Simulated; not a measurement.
# Lu2P2O8, a composed functional: a self-consistent calculation at fixed positions

Program: an electronic-structure code (development build), plane waves with its own PAW datasets. The cell matches entry 9011136 of the Crystallography Open Database, at 1.002 times its volume per atom.

## Input

Lengths are in Å, energies in eV and positions fractional. Keys for the starting density, mixing and convergence are left out.

```yaml
crystal:
  lattice:
    - [-3.398877, 3.398877, 2.980022]
    - [3.398877, -3.398877, 2.980022]
    - [3.398877, 3.398877, -2.980022]
  atoms:
    - { symbol: Lu, position: [0.875, 0.125, 0.75] }
    - { symbol: Lu, position: [0.125, 0.875, 0.25] }
    - { symbol: P, position: [0.625, 0.375, 0.25] }
    - { symbol: P, position: [0.375, 0.625, 0.75] }
    - { symbol: O, position: [0.6399, 0.2139, 0.426] }
    - { symbol: O, position: [0.2139, 0.2879, 0.574] }
    - { symbol: O, position: [0.2879, 0.2139, 0.074] }
    - { symbol: O, position: [0.2139, 0.6399, 0.926] }
    - { symbol: O, position: [0.3601, 0.7861, 0.574] }
    - { symbol: O, position: [0.7861, 0.3601, 0.074] }
    - { symbol: O, position: [0.7121, 0.7861, 0.926] }
    - { symbol: O, position: [0.7861, 0.7121, 0.426] }
kpoints:
  mp_grid: { grid: [4, 4, 4], shift: [0.0, 0.0, 0.0] }
magnetization:
  spin_polarized: false
scf:
  occupations: { method: gaussian, width: 0.0644 }
  lower_state_search: "off"
hamiltonian:
  pseudopotentials: { kind: paw }
  xc:
    exchange: { pbe: { weight: 1.0, kappa: 0.714, mu: 0.2382 } }
    correlation: pbe
basis:
  ecutwfc: 420
```

## Result

- Free energy: -35587.4353 eV per cell, -2965.6196 eV per atom (its zero depends on the PAW datasets)
- Energy extrapolated to zero smearing: -35587.4353 eV per cell
- Valence electrons: 108
- k-points at the start of the run: 13
- Spin: not polarised

Electrons near each atom are the smooth valence density's integral over a sphere (radii in Å: Lu 1.40, P 1.39, O 0.95). The spheres may overlap, only waves up to 11 Å⁻¹ are summed, and the values aren't ionic charges.

| Atom | Electrons |
|---|---|
| Lu 1 | 22.99 |
| Lu 2 | 22.99 |
| P 3 | 9.93 |
| P 4 | 9.93 |
| O 5 | 5.95 |
| O 6 | 5.95 |
| O 7 | 5.95 |
| O 8 | 5.95 |
| O 9 | 5.95 |
| O 10 | 5.95 |
| O 11 | 5.95 |
| O 12 | 5.95 |

Long-wave Fourier components of the smooth valence density, as its integral over the cell times exp(-iG·r), in electrons:

| h k l | d, Å | Re | Im |
|---|---|---|---|
| 0 1 0 | 4.481 | 20.4 | 0.00 |
| 0 1 -1 | 4.481 | -20.4 | 0.00 |
| 1 0 0 | 4.481 | 20.4 | 0.00 |
| 1 0 -1 | 4.481 | 20.4 | 0.00 |
| 1 -1 1 | 3.399 | -48.3 | 0.00 |
| 1 -1 -1 | 3.399 | 48.3 | 0.00 |
| 0 1 -2 | 2.708 | -11.6 | 0.00 |
| 1 0 1 | 2.708 | -11.6 | 0.00 |
| 0 1 1 | 2.708 | 11.6 | 0.00 |
| 1 0 -2 | 2.708 | -11.6 | 0.00 |
| 1 -2 0 | 2.708 | -11.6 | 0.00 |
| 1 -2 1 | 2.708 | -11.6 | 0.00 |
| 2 -1 0 | 2.708 | -11.6 | 0.00 |
| 2 -1 -1 | 2.708 | 11.6 | 0.00 |

This state isn't known to be the ground state.
